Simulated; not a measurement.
# O2, a composed functional: a self-consistent calculation at fixed positions

Program: an electronic-structure code (development build), plane waves with its own PAW datasets. The cell matches entry 2106431 of the Crystallography Open Database, at 1.018 times its volume per atom.

## Input

Lengths are in Å, energies in eV and positions fractional. Keys for the starting density, mixing and convergence are left out.

```yaml
crystal:
  lattice:
    - [1.43196075, 0.82674141, 3.42891899]
    - [-1.43196075, 0.82674141, 3.42891899]
    - [0.0, -1.65348283, 3.42891899]
  atoms:
    - { symbol: O, position: [0.0577, 0.0577, 0.0577] }
    - { symbol: O, position: [0.9423, 0.9423, 0.9423] }
kpoints:
  mp_grid: { grid: [7, 7, 7], shift: [0.5, 0.5, 0.5] }
magnetization:
  spin_polarized: false
scf:
  occupations: { method: fermi_dirac, width: 0.0732 }
  lower_state_search: "off"
hamiltonian:
  pseudopotentials: { kind: paw }
  xc: { exchange: { rpw86: 0.63, rpbe: 0.37 }, correlation: lyp }
basis:
  ecutwfc: 420
```

## Result

- Free energy: -1139.3687 eV per cell, -569.6843 eV per atom (its zero depends on the PAW datasets)
- Energy extrapolated to zero smearing: -1139.3512 eV per cell
- Valence electrons: 12
- k-points at the start of the run: 44
- Spin: not polarised

Electrons near each atom are the smooth valence density's integral over a sphere (radii in Å: O 0.95). The spheres may overlap, only waves up to 11 Å⁻¹ are summed, and the values aren't ionic charges.

| Atom | Electrons |
|---|---|
| O 1 | 5.95 |
| O 2 | 5.95 |

Long-wave Fourier components of the smooth valence density, as its integral over the cell times exp(-iG·r), in electrons:

| h k l | d, Å | Re | Im |
|---|---|---|---|
| 1 1 1 | 3.429 | 4.04 | 0.00 |
| 0 1 0 | 2.411 | 6.60 | 0.00 |
| 0 0 1 | 2.411 | 6.60 | 0.00 |
| 1 0 0 | 2.411 | 6.60 | 0.00 |
| 0 1 1 | 2.234 | 4.87 | 0.00 |
| 1 0 1 | 2.234 | 4.87 | 0.00 |
| 1 1 0 | 2.234 | 4.87 | 0.00 |
| 1 1 2 | 1.785 | 0.48 | 0.00 |
| 1 2 1 | 1.785 | 0.48 | 0.00 |
| 2 1 1 | 1.785 | 0.48 | 0.00 |
| 2 2 2 | 1.714 | -2.95 | 0.00 |
| 1 2 2 | 1.583 | -1.09 | 0.00 |
| 2 1 2 | 1.583 | -1.09 | 0.00 |
| 2 2 1 | 1.583 | -1.09 | 0.00 |

This state isn't known to be the ground state.
